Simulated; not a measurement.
# NiAl7N8, PBE +U: a self-consistent calculation at fixed positions

Program: an electronic-structure code (development build), plane waves with its own PAW datasets. The cell is a crystal's, with a point defect. It was generated, and needn't be a real material.

## Input

Lengths are in Å, energies in eV and positions fractional. Keys for the starting density, mixing and convergence are left out.

```yaml
crystal:
  lattice:
    - [0.0, 4.40891538, 4.40891538]
    - [4.40891538, 0.0, 4.40891538]
    - [4.40891538, 4.40891538, 0.0]
  atoms:
    - { symbol: Ni, position: [0.0, 0.0, 0.0], spin: 2.0 }
    - { symbol: Al, position: [0.0, 0.0, 0.5] }
    - { symbol: Al, position: [0.0, 0.5, 0.0] }
    - { symbol: Al, position: [0.0, 0.5, 0.5] }
    - { symbol: Al, position: [0.5, 0.0, 0.0] }
    - { symbol: Al, position: [0.5, 0.0, 0.5] }
    - { symbol: Al, position: [0.5, 0.5, 0.0] }
    - { symbol: Al, position: [0.5, 0.5, 0.5] }
    - { symbol: "N", position: [0.126491577, 0.126491577, 0.126491577] }
    - { symbol: "N", position: [0.126491577, 0.126491577, 0.62052527] }
    - { symbol: "N", position: [0.126491577, 0.62052527, 0.126491577] }
    - { symbol: "N", position: [0.125, 0.625, 0.625] }
    - { symbol: "N", position: [0.62052527, 0.126491577, 0.126491577] }
    - { symbol: "N", position: [0.625, 0.125, 0.625] }
    - { symbol: "N", position: [0.625, 0.625, 0.125] }
    - { symbol: "N", position: [0.625, 0.625, 0.625] }
kpoints:
  mp_grid: { grid: [4, 4, 4], shift: [0.0, 0.0, 0.0] }
magnetization:
  spin_polarized: true
scf:
  occupations: { method: fermi_dirac, width: 0.0134 }
hamiltonian:
  pseudopotentials: { kind: paw }
  xc: pbe
  hubbard:
    projectors: all-electron-ortho-atomic
    sites: [{ species: Ni, l: d, u_eff: 4.64 }]
basis:
  ecutwfc: 420
total_charge: -1
```

## Result

- Free energy: -12680.4440 eV per cell, -792.5277 eV per atom (its zero depends on the PAW datasets)
- Energy extrapolated to zero smearing: -12680.4440 eV per cell
- Valence electrons: 80
- k-points at the start of the run: 36 (the crystal's symmetry wasn't imposed)
- Spin: collinear
- Total spin moment of the cell: about 2.0 μB

Electrons near each atom are the smooth valence density's integral over a sphere (radii in Å: Ni 1.38, Al 1.40, N 1.02). The spheres may overlap, only waves up to 11 Å⁻¹ are summed, and the values aren't ionic charges. The spin moments are the program's own, from other spheres that don't overlap.

| Atom | Electrons | Spin moment, μB |
|---|---|---|
| Ni 1 | 18.29 | 1.46 |
| Al 2 | 3.42 | 0.00 |
| Al 3 | 3.42 | 0.00 |
| Al 4 | 3.42 | 0.00 |
| Al 5 | 3.42 | 0.00 |
| Al 6 | 3.42 | 0.00 |
| Al 7 | 3.42 | 0.00 |
| Al 8 | 3.37 | 0.00 |
| N 9 | 5.14 | 0.06 |
| N 10 | 5.14 | 0.04 |
| N 11 | 5.14 | 0.06 |
| N 12 | 5.16 | 0.00 |
| N 13 | 5.14 | 0.06 |
| N 14 | 5.16 | 0.00 |
| N 15 | 5.16 | 0.00 |
| N 16 | 5.16 | 0.00 |

Eigenvalues of the Hubbard occupation matrices (spin up; spin down):

- Ni 1 3d: 0.98 0.98 0.98 0.99 0.99; 0.22 0.22 0.96 0.99 0.99

Long-wave Fourier components of the smooth valence density, as its integral over the cell times exp(-iG·r), in electrons:

| h k l | d, Å | Re | Im |
|---|---|---|---|
| 0 0 1 | 5.091 | 14.3 | -0.30 |
| 0 1 0 | 5.091 | 14.3 | -0.27 |
| 1 0 0 | 5.091 | 14.3 | -0.27 |
| 1 1 1 | 5.091 | 14.3 | 0.27 |
| 0 1 1 | 4.409 | 13.8 | -0.02 |
| 1 0 1 | 4.409 | 13.8 | -0.02 |
| 1 1 0 | 4.409 | 13.8 | 0.02 |
| 0 1 -1 | 3.118 | 13.1 | 0.05 |
| 1 0 -1 | 3.118 | 13.1 | 0.05 |
| 1 1 2 | 3.118 | 13.1 | -0.05 |
| 1 -1 0 | 3.118 | 13.2 | 0.00 |
| 1 2 1 | 3.118 | 13.2 | 0.00 |
| 2 1 1 | 3.118 | 13.2 | 0.00 |
| 0 1 2 | 2.659 | 12.4 | 0.05 |

This state isn't known to be the ground state.
